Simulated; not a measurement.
# SSi, r2SCAN: a self-consistent calculation at fixed positions

Program: an electronic-structure code (development build), plane waves with its own PAW datasets. The system is an isolated atom, molecule or cluster in a periodic box.

## Input

Lengths are in Å, energies in eV and positions fractional. Keys for the starting density, mixing and convergence are left out.

```yaml
crystal:
  lattice:
    - [8.896941, 0.0, 0.0]
    - [0.0, 9.235435, 0.0]
    - [0.0, 0.0, 8.165735]
  atoms:
    - { symbol: S, position: [0.569987743, 0.412547123, 0.463832174], spin: 2.0 }
    - { symbol: Si, position: [0.430012257, 0.587452877, 0.536167826], spin: 0.0 }
kpoints:
  mp_grid: { grid: [1, 1, 1], shift: [0.0, 0.0, 0.0] }
magnetization:
  spin_polarized: true
scf:
  occupations: { method: fermi_dirac, width: 0.0191 }
hamiltonian:
  pseudopotentials: { kind: paw }
  xc: r2scan
basis:
  ecutwfc: 500
```

## Result

- Free energy: -1543.1531 eV per cell, -771.5765 eV per atom (its zero depends on the PAW datasets)
- Energy extrapolated to zero smearing: -1543.1531 eV per cell
- Valence electrons: 10
- k-points at the start of the run: 1
- Spin: collinear, with every site's spin moment under 0.01 μB

Electrons near each atom are the smooth valence density's integral over a sphere (radii in Å: S 1.32, Si 1.40). The spheres may overlap, only waves up to 11 Å⁻¹ are summed, and the values aren't ionic charges.

| Atom | Electrons |
|---|---|
| S 1 | 5.18 |
| Si 2 | 2.90 |

Long-wave Fourier components of the smooth valence density, as its integral over the cell times exp(-iG·r), in electrons:

| h k l | d, Å | Re | Im |
|---|---|---|---|
| 0 1 0 | 9.235 | -7.63 | -1.26 |
| 1 0 0 | 8.897 | -8.02 | 1.02 |
| 0 0 1 | 8.166 | -8.44 | -0.53 |
| 1 1 0 | 6.407 | 7.89 | 0.24 |
| 1 -1 0 | 6.407 | 4.41 | -2.02 |
| 0 1 1 | 6.117 | 5.55 | 1.62 |
| 0 1 -1 | 6.117 | 7.36 | 0.69 |
| 1 0 1 | 6.016 | 7.52 | -0.46 |
| 1 0 -1 | 6.016 | 6.05 | -1.40 |
| 1 1 1 | 5.041 | -6.52 | -0.68 |
| 1 1 -1 | 5.041 | -6.86 | 0.24 |
| 1 -1 1 | 5.041 | -5.00 | 1.48 |
| 1 -1 -1 | 5.041 | -2.48 | 2.18 |
| 0 2 0 | 4.618 | 2.97 | 1.93 |

This state isn't known to be the ground state.
